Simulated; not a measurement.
# CsClO3H, PBE: a self-consistent calculation at fixed positions

Program: an electronic-structure code (development build), plane waves with its own PAW datasets. The cell is a crystal's, with a point defect. It was generated, and needn't be a real material.

## Input

Lengths are in Å, energies in eV and positions fractional. Keys for the starting density, mixing and convergence are left out.

```yaml
crystal:
  lattice:
    - [3.308627, 1.91824, 2.842486]
    - [-3.293149, 1.916852, 2.825351]
    - [0.006537, -3.833884, 2.833104]
  atoms:
    - { symbol: Cs, position: [0.968445, 0.006178, 0.989369] }
    - { symbol: Cl, position: [0.44208, 0.464059, 0.48771] }
    - { symbol: O, position: [0.533775, 0.154276, 0.525745] }
    - { symbol: O, position: [0.530638, 0.490791, 0.152389] }
    - { symbol: O, position: [0.154491, 0.563375, 0.527398] }
    - { symbol: H, position: [0.730513, 0.648714, 0.53034] }
kpoints:
  mp_grid: { grid: [4, 4, 4], shift: [0.5, 0.5, 0.5] }
magnetization:
  spin_polarized: false
scf:
  occupations: { method: fermi_dirac }
  lower_state_search: "off"
hamiltonian:
  pseudopotentials: { kind: paw }
  xc: pbe
basis:
  ecutwfc: 420
```

## Result

- Free energy: -8461.0012 eV per cell, -1410.1669 eV per atom (its zero depends on the PAW datasets)
- Energy extrapolated to zero smearing: -8460.9886 eV per cell
- Valence electrons: 35
- k-points at the start of the run: 32
- Spin: not polarised

Electrons near each atom are the smooth valence density's integral over a sphere (radii in Å: Cs 1.40, Cl 1.28, O 0.95, H 0.66). The spheres may overlap, only waves up to 11 Å⁻¹ are summed, and the values aren't ionic charges.

| Atom | Electrons |
|---|---|
| Cs 1 | 6.69 |
| Cl 2 | 8.67 |
| O 3 | 5.79 |
| O 4 | 5.66 |
| O 5 | 5.91 |
| H 6 | 0.58 |

Long-wave Fourier components of the smooth valence density, as its integral over the cell times exp(-iG·r), in electrons:

| h k l | d, Å | Re | Im |
|---|---|---|---|
| 0 0 1 | 4.763 | -7.59 | -2.49 |
| 1 0 0 | 4.760 | -6.83 | -2.00 |
| 0 1 0 | 4.739 | -7.01 | -3.27 |
| 1 0 1 | 3.420 | 7.49 | 8.71 |
| 1 1 0 | 3.419 | 8.29 | 10.5 |
| 0 1 1 | 3.405 | 6.56 | 6.00 |
| 1 0 -1 | 3.316 | 5.14 | 0.62 |
| 0 1 -1 | 3.315 | 6.40 | -2.01 |
| 1 -1 0 | 3.301 | 4.79 | -0.91 |
| 1 1 1 | 2.834 | 3.83 | -12.9 |
| 1 1 -1 | 2.724 | 6.91 | -4.91 |
| 1 -1 1 | 2.716 | 7.10 | -3.73 |
| 1 -1 -1 | 2.710 | 8.56 | 4.76 |
| 0 0 2 | 2.381 | 9.71 | -5.77 |

This state isn't known to be the ground state.
